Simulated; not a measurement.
# CuO2Ca2F2, PBE with spin-orbit coupling: a self-consistent calculation at fixed positions

Program: an electronic-structure code (development build), plane waves with its own PAW datasets. The cell is a known structure type with other elements put in, at an estimated volume. It was generated, and needn't be a real material.

## Input

Lengths are in Å, energies in eV and positions fractional. Keys for the starting density, mixing and convergence are left out.

```yaml
crystal:
  lattice:
    - [0.0, 3.40586012, 0.0]
    - [3.40586012, 0.0, 0.0]
    - [1.70293006, 1.70293006, -7.58693824]
  atoms:
    - { symbol: Cu, position: [0.0, 0.0, 0.0], spin: 1, spin_axis: [0.21394, 0.21394, -0.95313] }
    - { symbol: O, position: [0.5, 0.0, 0.0] }
    - { symbol: O, position: [0.0, 0.5, 0.0] }
    - { symbol: Ca, position: [0.4097, 0.4097, 0.1806] }
    - { symbol: Ca, position: [0.5903, 0.5903, 0.8194] }
    - { symbol: F, position: [0.1707, 0.1707, 0.6586] }
    - { symbol: F, position: [0.8293, 0.8293, 0.3414] }
kpoints:
  mp_grid: { grid: [5, 5, 3], shift: [0.5, 0.5, 0.5] }
magnetization:
  noncollinear: true
  spin_orbit: true
scf:
  occupations: { method: fermi_dirac }
hamiltonian:
  pseudopotentials: { kind: paw_fr }
  xc: pbe
basis:
  ecutwfc: 420
```

## Result

- Free energy: -13013.7977 eV per cell, -1859.1140 eV per atom (its zero depends on the PAW datasets)
- Energy extrapolated to zero smearing: -13013.7839 eV per cell
- Valence electrons: 65
- k-points at the start of the run: 24
- Spin: spinor wavefunctions, with every site's spin moment under 0.01 μB

Electrons near each atom are the smooth valence density's integral over a sphere (radii in Å: Cu 1.40, O 0.95, Ca 1.40, F 0.96). The spheres may overlap, only waves up to 11 Å⁻¹ are summed, and the values aren't ionic charges.

| Atom | Electrons |
|---|---|
| Cu 1 | 21.69 |
| O 2 | 6.08 |
| O 3 | 6.08 |
| Ca 4 | 8.91 |
| Ca 5 | 8.91 |
| F 6 | 6.65 |
| F 7 | 6.65 |

Long-wave Fourier components of the smooth valence density, as its integral over the cell times exp(-iG·r), in electrons:

| h k l | d, Å | Re | Im |
|---|---|---|---|
| 0 0 1 | 7.587 | 29.6 | 0.00 |
| 0 0 2 | 3.793 | 12.5 | 0.00 |
| 0 1 0 | 3.323 | 10.3 | 0.00 |
| 0 1 1 | 3.323 | 10.3 | 0.00 |
| 1 0 0 | 3.323 | 10.3 | 0.00 |
| 1 0 1 | 3.323 | 10.3 | 0.00 |
| 0 1 2 | 2.825 | 4.71 | 0.00 |
| 0 1 -1 | 2.825 | 4.71 | 0.00 |
| 1 0 2 | 2.825 | 4.71 | 0.00 |
| 1 0 -1 | 2.825 | 4.71 | 0.00 |
| 0 0 3 | 2.529 | 21.5 | 0.00 |
| 1 1 1 | 2.408 | 23.9 | 0.00 |
| 1 -1 0 | 2.408 | 23.9 | 0.00 |
| 1 1 0 | 2.295 | 3.99 | 0.00 |

This state isn't known to be the ground state.
